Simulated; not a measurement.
# Ru2F4, PBE: a self-consistent calculation at fixed positions

Program: an electronic-structure code (development build), plane waves with its own PAW datasets. The cell is a known structure type with other elements put in, then strained and with its atoms displaced. It was generated, and needn't be a real material.

## Input

Lengths are in Å, energies in eV and positions fractional. Keys for the starting density, mixing and convergence are left out.

```yaml
crystal:
  lattice:
    - [4.995879, -0.076956, 0.288969]
    - [-0.076956, 5.037499, 0.090513]
    - [0.195656, 0.061285, 3.213229]
  atoms:
    - { symbol: Ru, position: [0.001117, 0.021309, 0.020759] }
    - { symbol: Ru, position: [0.467611, 0.480644, 0.595207] }
    - { symbol: F, position: [0.327185, 0.292578, 0.983605] }
    - { symbol: F, position: [0.236825, 0.803497, 0.57163] }
    - { symbol: F, position: [0.678227, 0.685458, 0.034851] }
    - { symbol: F, position: [0.801698, 0.189128, 0.481442] }
kpoints:
  mp_grid: { grid: [4, 4, 6], shift: [0.5, 0.0, 0.5] }
magnetization:
  spin_polarized: false
scf:
  occupations: { method: fermi_dirac }
  lower_state_search: "off"
hamiltonian:
  pseudopotentials: { kind: paw }
  xc: pbe
basis:
  ecutwfc: 420
```

## Result

- Free energy: -14982.1693 eV per cell, -2497.0282 eV per atom (its zero depends on the PAW datasets)
- Energy extrapolated to zero smearing: -14982.0724 eV per cell
- Valence electrons: 60
- k-points at the start of the run: 48
- Spin: not polarised

Electrons near each atom are the smooth valence density's integral over a sphere (radii in Å: Ru 1.40, F 0.96). The spheres may overlap, only waves up to 11 Å⁻¹ are summed, and the values aren't ionic charges.

| Atom | Electrons |
|---|---|
| Ru 1 | 15.02 |
| Ru 2 | 16.03 |
| F 3 | 7.01 |
| F 4 | 6.70 |
| F 5 | 6.68 |
| F 6 | 6.73 |

Long-wave Fourier components of the smooth valence density, as its integral over the cell times exp(-iG·r), in electrons:

| h k l | d, Å | Re | Im |
|---|---|---|---|
| 0 1 0 | 5.033 | 0.29 | -3.40 |
| 1 0 0 | 4.967 | -2.86 | -2.85 |
| 1 -1 0 | 3.597 | 23.6 | 2.74 |
| 1 1 0 | 3.476 | 24.2 | 0.27 |
| 0 0 1 | 3.195 | 2.07 | 5.54 |
| 1 0 1 | 2.846 | 15.2 | -4.69 |
| 0 1 1 | 2.747 | 8.55 | -5.49 |
| 0 1 -1 | 2.650 | 9.53 | 4.92 |
| 1 0 -1 | 2.552 | 3.51 | 6.51 |
| 0 2 0 | 2.516 | 0.91 | -1.59 |
| 1 1 1 | 2.494 | -16.1 | 2.24 |
| 2 0 0 | 2.483 | 1.04 | 5.35 |
| 1 -1 1 | 2.460 | 19.1 | -0.25 |
| 1 -1 -1 | 2.323 | 16.2 | -2.90 |

This state isn't known to be the ground state.
